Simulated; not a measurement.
# NVF4, a composed functional: a self-consistent calculation at fixed positions

Program: an electronic-structure code (development build), plane waves with its own PAW datasets. The cell is a known structure type with other elements put in, at an estimated volume. It was generated, and needn't be a real material.

## Input

Lengths are in Å, energies in eV and positions fractional. Keys for the starting density, mixing and convergence are left out.

```yaml
crystal:
  lattice:
    - [3.320413, 0.0, 0.0]
    - [0.0, 3.320413, 0.0]
    - [0.0, 0.0, 5.835837]
  atoms:
    - { symbol: "N", position: [0.5, 0.5, 0.5], spin: 0.0 }
    - { symbol: V, position: [0.0, 0.0, 0.0], spin: 2.0 }
    - { symbol: F, position: [0.5, 0.0, 0.0], spin: 0.0 }
    - { symbol: F, position: [0.0, 0.5, 0.0], spin: 0.0 }
    - { symbol: F, position: [0.0, 0.0, 0.2737], spin: 0.0 }
    - { symbol: F, position: [0.0, 0.0, 0.7263], spin: 0.0 }
kpoints:
  mp_grid: { grid: [3, 3, 2], shift: [0, 0, 0] }
magnetization:
  spin_polarized: true
scf:
  occupations: { method: cold, width: 0.0377 }
hamiltonian:
  pseudopotentials: { kind: paw }
  xc:
    exchange: pbe
    correlation: pbe
    exx: { coeff: 0.106, omega: 0.127 }
basis:
  ecutwfc: 420
```

## Result

The hybrid ran on the mesh above. Its free energy and density were then corrected to a 5×5×3 mesh, by adding the change that a PBE run showed between the two meshes.

- Free energy: -6521.4957 eV per cell, -1086.9159 eV per atom (its zero depends on the PAW datasets)
- Valence electrons: 46
- k-points at the start of the run: 6
- Spin: collinear
- Total spin moment of the cell: about 3.8 μB

Electrons near each atom are the smooth valence density's integral over a sphere (radii in Å: N 1.02, V 1.40, F 0.96). The spheres may overlap, only waves up to 11 Å⁻¹ are summed, and the values aren't ionic charges. The spin moments are the program's own, from other spheres that don't overlap.

| Atom | Electrons | Spin moment, μB |
|---|---|---|
| N 1 | 4.08 | 2.63 |
| V 2 | 18.49 | 0.66 |
| F 3 | 7.08 | 0.05 |
| F 4 | 7.08 | 0.05 |
| F 5 | 6.88 | 0.01 |
| F 6 | 6.88 | 0.01 |

Long-wave Fourier components of the smooth valence density, as its integral over the cell times exp(-iG·r), in electrons:

| h k l | d, Å | Re | Im |
|---|---|---|---|
| 0 0 1 | 5.836 | 17.8 | 0.00 |
| 0 1 0 | 3.320 | 16.7 | 0.00 |
| 1 0 0 | 3.320 | 16.7 | 0.00 |
| 0 0 2 | 2.918 | 11.7 | 0.00 |
| 0 1 1 | 2.886 | 9.48 | 0.00 |
| 0 1 -1 | 2.886 | 9.48 | 0.00 |
| 1 0 1 | 2.886 | 9.48 | 0.00 |
| 1 0 -1 | 2.886 | 9.48 | 0.00 |
| 1 1 0 | 2.348 | 9.11 | 0.00 |
| 1 -1 0 | 2.348 | 9.11 | 0.00 |
| 0 1 2 | 2.192 | -4.31 | 0.00 |
| 0 1 -2 | 2.192 | -4.31 | 0.00 |
| 1 0 2 | 2.192 | -4.31 | 0.00 |
| 1 0 -2 | 2.192 | -4.31 | 0.00 |

This state isn't known to be the ground state.
